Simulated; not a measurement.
# Al4O6, r2SCAN: a self-consistent calculation at fixed positions

Program: an electronic-structure code (development build), plane waves with its own PAW datasets. The cell matches entry 9009671 of the Crystallography Open Database, at 1.008 times its volume per atom.

## Input

Lengths are in Å, energies in eV and positions fractional. Keys for the starting density, mixing and convergence are left out.

```yaml
crystal:
  lattice:
    - [2.38925504, 1.37943795, 4.34832685]
    - [-2.38925504, 1.37943795, 4.34832685]
    - [0.0, -2.75887591, 4.34832685]
  atoms:
    - { symbol: Al, position: [0.352, 0.352, 0.352] }
    - { symbol: Al, position: [0.148, 0.148, 0.148] }
    - { symbol: Al, position: [0.648, 0.648, 0.648] }
    - { symbol: Al, position: [0.852, 0.852, 0.852] }
    - { symbol: O, position: [0.556, 0.944, 0.25] }
    - { symbol: O, position: [0.25, 0.556, 0.944] }
    - { symbol: O, position: [0.944, 0.25, 0.556] }
    - { symbol: O, position: [0.444, 0.056, 0.75] }
    - { symbol: O, position: [0.75, 0.444, 0.056] }
    - { symbol: O, position: [0.056, 0.75, 0.444] }
kpoints:
  mp_grid: { grid: [5, 5, 5], shift: [0.0, 0.0, 0.0] }
magnetization:
  spin_polarized: false
scf:
  occupations: { method: tetrahedron }
  lower_state_search: "off"
hamiltonian:
  pseudopotentials: { kind: paw }
  xc: r2scan
basis:
  ecutwfc: 500
```

## Result

- Free energy: -5590.6168 eV per cell, -559.0617 eV per atom (its zero depends on the PAW datasets)
- Valence electrons: 48
- k-points at the start of the run: 19
- Spin: not polarised

Electrons near each atom are the smooth valence density's integral over a sphere (radii in Å: Al 1.40, O 0.95). The spheres may overlap, only waves up to 11 Å⁻¹ are summed, and the values aren't ionic charges.

| Atom | Electrons |
|---|---|
| Al 1 | 3.80 |
| Al 2 | 3.80 |
| Al 3 | 3.80 |
| Al 4 | 3.80 |
| O 5 | 5.94 |
| O 6 | 5.94 |
| O 7 | 5.94 |
| O 8 | 5.94 |
| O 9 | 5.94 |
| O 10 | 5.94 |

Long-wave Fourier components of the smooth valence density, as its integral over the cell times exp(-iG·r), in electrons:

| h k l | d, Å | Re | Im |
|---|---|---|---|
| 1 0 1 | 3.494 | -3.91 | 0.00 |
| 1 1 0 | 3.494 | -3.91 | 0.00 |
| 0 1 1 | 3.494 | -3.91 | 0.00 |
| 1 1 2 | 2.562 | 2.00 | 0.00 |
| 2 1 1 | 2.562 | 2.00 | 0.00 |
| 1 2 1 | 2.562 | 2.00 | 0.00 |
| 0 1 -1 | 2.389 | -10.8 | 0.00 |
| 1 0 -1 | 2.389 | -10.8 | 0.00 |
| 1 -1 0 | 2.389 | -10.8 | 0.00 |
| 2 2 2 | 2.174 | -20.7 | 0.00 |
| 1 2 0 | 2.094 | -16.7 | 0.00 |
| 2 1 0 | 2.094 | 16.7 | 0.00 |
| 0 1 2 | 2.094 | -16.7 | 0.00 |
| 0 2 1 | 2.094 | 16.7 | 0.00 |

This state isn't known to be the ground state.
